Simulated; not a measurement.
# Ba4S12Ti4, PBE +U: a self-consistent calculation at fixed positions

Program: an electronic-structure code (development build), plane waves with its own PAW datasets. The cell is strained, with displaced atoms. It was generated, and needn't be a real material.

## Input

Lengths are in Å, energies in eV and positions fractional. Keys for the starting density, mixing and convergence are left out.

```yaml
crystal:
  lattice:
    - [6.87056, 5.6e-05, 0.000985]
    - [-3.434389, 5.942264, 5.862004]
    - [3.436074, -5.934398, 5.855023]
  atoms:
    - { symbol: Ba, position: [0.663421, 0.78225, 0.455612] }
    - { symbol: Ba, position: [0.672369, 0.290317, 0.94376] }
    - { symbol: Ba, position: [0.338984, 0.708728, 0.041123] }
    - { symbol: Ba, position: [0.32786, 0.205854, 0.543158] }
    - { symbol: S, position: [0.168675, 0.042171, 0.206667] }
    - { symbol: S, position: [0.166556, 0.53671, 0.701695] }
    - { symbol: S, position: [0.325211, 0.453, 0.290921] }
    - { symbol: S, position: [0.337168, 0.958443, 0.791683] }
    - { symbol: S, position: [0.168505, 0.796195, 0.456611] }
    - { symbol: S, position: [0.164296, 0.292263, 0.955499] }
    - { symbol: S, position: [0.825899, 0.461153, 0.295366] }
    - { symbol: S, position: [0.843345, 0.958747, 0.788198] }
    - { symbol: S, position: [0.662743, 0.040998, 0.20077] }
    - { symbol: S, position: [0.673781, 0.545686, 0.704815] }
    - { symbol: S, position: [0.835399, 0.714182, 0.045042] }
    - { symbol: S, position: [0.829613, 0.210055, 0.541738] }
    - { symbol: Ti, position: [0.005432, 0.249149, 0.24723], spin: 1.0 }
    - { symbol: Ti, position: [0.009048, 0.754328, 0.748144], spin: 1.0 }
    - { symbol: Ti, position: [0.990226, 0.001269, 0.006142], spin: 1.0 }
    - { symbol: Ti, position: [0.994347, 0.491987, 0.504533], spin: 1.0 }
kpoints:
  mp_grid: { grid: [3, 2, 2], shift: [0.5, 0.5, 0.5] }
magnetization:
  spin_polarized: true
scf:
  occupations: { method: fermi_dirac }
hamiltonian:
  pseudopotentials: { kind: paw }
  xc: pbe
  hubbard:
    sites: [{ species: Ti, l: d, u_eff: 2.55 }]
    projectors: all-electron-ortho-atomic
basis:
  ecutwfc: 420
```

## Result

- Free energy: -44645.5824 eV per cell, -2232.2791 eV per atom (its zero depends on the PAW datasets)
- Energy extrapolated to zero smearing: -44645.5211 eV per cell
- Valence electrons: 160
- k-points at the start of the run: 6
- Spin: collinear, with every site's spin moment under 0.01 μB

Electrons near each atom are the smooth valence density's integral over a sphere (radii in Å: Ba 1.40, S 1.32, Ti 1.40). The spheres may overlap, only waves up to 11 Å⁻¹ are summed, and the values aren't ionic charges.

| Atom | Electrons |
|---|---|
| Ba 1 | 7.29 |
| Ba 2 | 7.29 |
| Ba 3 | 7.29 |
| Ba 4 | 7.29 |
| S 5 | 5.35 |
| S 6 | 5.38 |
| S 7 | 5.38 |
| S 8 | 5.34 |
| S 9 | 5.32 |
| S 10 | 5.35 |
| S 11 | 5.32 |
| S 12 | 5.37 |
| S 13 | 5.36 |
| S 14 | 5.37 |
| S 15 | 5.36 |
| S 16 | 5.38 |
| Ti 17 | 10.95 |
| Ti 18 | 10.94 |
| Ti 19 | 11.00 |
| Ti 20 | 11.01 |

Long-wave Fourier components of the smooth valence density, as the integral over the cell of the density times exp(-iG·r), in electrons:

| h k l | d, Å | Re | Im |
|---|---|---|---|
| 0 1 0 | 8.347 | 0.40 | -0.63 |
| 0 0 1 | 8.335 | -0.40 | 0.56 |
| 1 0 0 | 5.947 | 36.6 | 0.06 |
| 1 -1 1 | 5.947 | 36.3 | -0.14 |
| 0 1 -1 | 5.938 | 36.3 | 0.61 |
| 1 0 1 | 5.928 | -0.30 | 0.67 |
| 1 -1 0 | 5.926 | 0.50 | 0.71 |
| 0 1 1 | 5.859 | 2.10 | -0.25 |
| 1 1 0 | 4.197 | 0.02 | -1.48 |
| 1 -2 1 | 4.196 | 0.87 | 1.85 |
| 1 -1 2 | 4.194 | 0.82 | 0.86 |
| 1 0 -1 | 4.193 | 0.14 | 0.21 |
| 1 1 1 | 4.176 | 4.77 | 2.61 |
| 1 -2 0 | 4.174 | 4.17 | -0.98 |

This state isn't known to be the ground state.
